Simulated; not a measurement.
# Sb2Pt2Zn2, a composed functional: a self-consistent calculation at fixed positions

Program: an electronic-structure code (development build), plane waves with its own PAW datasets. The cell is a known structure type with other elements put in, at an estimated volume, with no exact symmetry. It was generated, and needn't be a real material.

## Input

Lengths are in Å, energies in eV and positions fractional. Keys for the starting density, mixing and convergence are left out.

```yaml
crystal:
  lattice:
    - [4.6148831, 0.00496993, -0.03451362]
    - [-2.30313752, 4.05547527, 0.04503602]
    - [-0.04446638, 0.04132544, 6.00698731]
  atoms:
    - { symbol: Sb, position: [0.319784, 0.65944, 0.74723] }
    - { symbol: Sb, position: [0.661703, 0.329921, 0.248005] }
    - { symbol: Pt, position: [0.342981, 0.685848, 0.260643] }
    - { symbol: Pt, position: [0.675195, 0.348049, 0.755311] }
    - { symbol: Zn, position: [0.977811, 0.989592, 0.99282] }
    - { symbol: Zn, position: [0.998888, 0.991406, 0.495547] }
kpoints:
  mp_grid: { grid: [5, 5, 3], shift: [0.5, 0.5, 0.5] }
magnetization:
  spin_polarized: false
scf:
  occupations: { method: methfessel_paxton, width: 0.0465 }
  lower_state_search: "off"
hamiltonian:
  pseudopotentials: { kind: paw }
  xc: { exchange: r2scan, correlation: pbesol }
basis:
  ecutwfc: 500
```

## Result

- Free energy: -44778.3714 eV per cell, -7463.0619 eV per atom (its zero depends on the PAW datasets)
- Energy extrapolated to zero smearing: -44778.3709 eV per cell
- Valence electrons: 90
- k-points at the start of the run: 38
- Spin: not polarised

Electrons near each atom are the smooth valence density's integral over a sphere (radii in Å: Sb 1.40, Pt 1.40, Zn 1.40). The spheres may overlap, only waves up to 11 Å⁻¹ are summed, and the values aren't ionic charges.

| Atom | Electrons |
|---|---|
| Sb 1 | 13.18 |
| Sb 2 | 13.17 |
| Pt 3 | 17.08 |
| Pt 4 | 17.09 |
| Zn 5 | 11.02 |
| Zn 6 | 11.03 |

Long-wave Fourier components of the smooth valence density, as its integral over the cell times exp(-iG·r), in electrons:

| h k l | d, Å | Re | Im |
|---|---|---|---|
| 0 0 1 | 6.006 | -0.60 | 0.21 |
| 0 1 0 | 4.058 | -5.00 | 2.20 |
| 1 0 0 | 4.015 | -4.71 | 1.59 |
| 1 -1 0 | 4.007 | -5.62 | -0.70 |
| 0 1 1 | 3.384 | 4.36 | -3.89 |
| 1 -1 -1 | 3.364 | -3.78 | -0.95 |
| 1 0 -1 | 3.348 | 3.99 | 0.15 |
| 0 1 -1 | 3.341 | -4.11 | 1.43 |
| 1 0 1 | 3.329 | -3.62 | 4.76 |
| 1 -1 1 | 3.304 | 4.24 | 0.56 |
| 0 0 2 | 3.003 | -22.7 | 2.92 |
| 0 1 2 | 2.430 | 29.9 | 0.81 |
| 1 -1 -2 | 2.426 | 31.3 | 0.46 |
| 1 0 -2 | 2.412 | 29.7 | 0.54 |

This state isn't known to be the ground state.
